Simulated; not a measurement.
# O8Cs4P2Li2, a composed functional: a self-consistent calculation at fixed positions

Program: an electronic-structure code (development build), plane waves with its own PAW datasets. The cell is a known structure type with other elements put in, at an estimated volume. It was generated, and needn't be a real material.

## Input

Lengths are in Å, energies in eV and positions fractional. Keys for the starting density, mixing and convergence are left out.

```yaml
crystal:
  lattice:
    - [5.878104, 0.0, 0.0]
    - [2.939052, -6.0289, 0.0]
    - [0.0, 0.0, -8.078943]
  atoms:
    - { symbol: O, position: [0.3648, 0.2704, 0.3687] }
    - { symbol: O, position: [0.6352, 0.7296, 0.8687] }
    - { symbol: Cs, position: [0.3953, 0.2094, 0.0] }
    - { symbol: Cs, position: [0.6047, 0.7906, 0.5] }
    - { symbol: O, position: [0.1687, 0.6626, 0.5136] }
    - { symbol: O, position: [0.8313, 0.3374, 0.0136] }
    - { symbol: P, position: [0.3031, 0.3938, 0.5543] }
    - { symbol: P, position: [0.6969, 0.6062, 0.0543] }
    - { symbol: Li, position: [0.7932, 0.4136, 0.7661] }
    - { symbol: Li, position: [0.2068, 0.5864, 0.2661] }
    - { symbol: O, position: [0.1039, 0.3212, 0.6587] }
    - { symbol: O, position: [0.8961, 0.6788, 0.1587] }
    - { symbol: O, position: [0.5749, 0.3212, 0.6587] }
    - { symbol: O, position: [0.4251, 0.6788, 0.1587] }
    - { symbol: Cs, position: [0.9357, 0.1286, 0.3484] }
    - { symbol: Cs, position: [0.0643, 0.8714, 0.8484] }
kpoints:
  mp_grid: { grid: [4, 3, 3], shift: [0.0, 0.5, 0.5] }
magnetization:
  spin_polarized: false
scf:
  occupations: { method: gaussian, width: 0.022 }
  lower_state_search: "off"
hamiltonian:
  pseudopotentials: { kind: paw }
  xc: { exchange: r2scan, correlation: pbe }
basis:
  ecutwfc: 500
```

## Result

- Free energy: -29235.3955 eV per cell, -1827.2122 eV per atom (its zero depends on the PAW datasets)
- Energy extrapolated to zero smearing: -29235.3955 eV per cell
- Valence electrons: 100
- k-points at the start of the run: 14
- Spin: not polarised

Electrons near each atom are the smooth valence density's integral over a sphere (radii in Å: O 0.95, Cs 1.40, P 1.39, Li 1.40). The spheres may overlap, only waves up to 11 Å⁻¹ are summed, and the values aren't ionic charges.

| Atom | Electrons |
|---|---|
| O 1 | 5.79 |
| O 2 | 5.79 |
| Cs 3 | 6.72 |
| Cs 4 | 6.72 |
| O 5 | 5.81 |
| O 6 | 5.81 |
| P 7 | 7.41 |
| P 8 | 7.41 |
| Li 9 | 3.74 |
| Li 10 | 3.74 |
| O 11 | 5.77 |
| O 12 | 5.77 |
| O 13 | 5.77 |
| O 14 | 5.77 |
| Cs 15 | 6.72 |
| Cs 16 | 6.72 |

Long-wave Fourier components of the smooth valence density, as its integral over the cell times exp(-iG·r), in electrons:

| h k l | d, Å | Re | Im |
|---|---|---|---|
| 0 1 0 | 6.029 | -14.9 | 0.00 |
| 1 0 0 | 5.284 | -2.36 | 0.00 |
| 1 1 0 | 5.284 | -2.36 | 0.00 |
| 0 1 1 | 4.832 | 4.86 | 5.94 |
| 0 1 -1 | 4.832 | -4.86 | 5.94 |
| 1 0 1 | 4.422 | -3.04 | 12.4 |
| 1 0 -1 | 4.422 | 3.04 | 12.4 |
| 1 1 1 | 4.422 | 3.04 | -12.4 |
| 1 1 -1 | 4.422 | -3.04 | -12.4 |
| 0 0 2 | 4.040 | 6.83 | -3.74 |
| 0 1 2 | 3.356 | -0.14 | 13.3 |
| 0 1 -2 | 3.356 | -0.14 | -13.3 |
| 1 2 0 | 3.318 | 5.56 | 0.00 |
| 1 -1 0 | 3.318 | 5.56 | 0.00 |

This state isn't known to be the ground state.
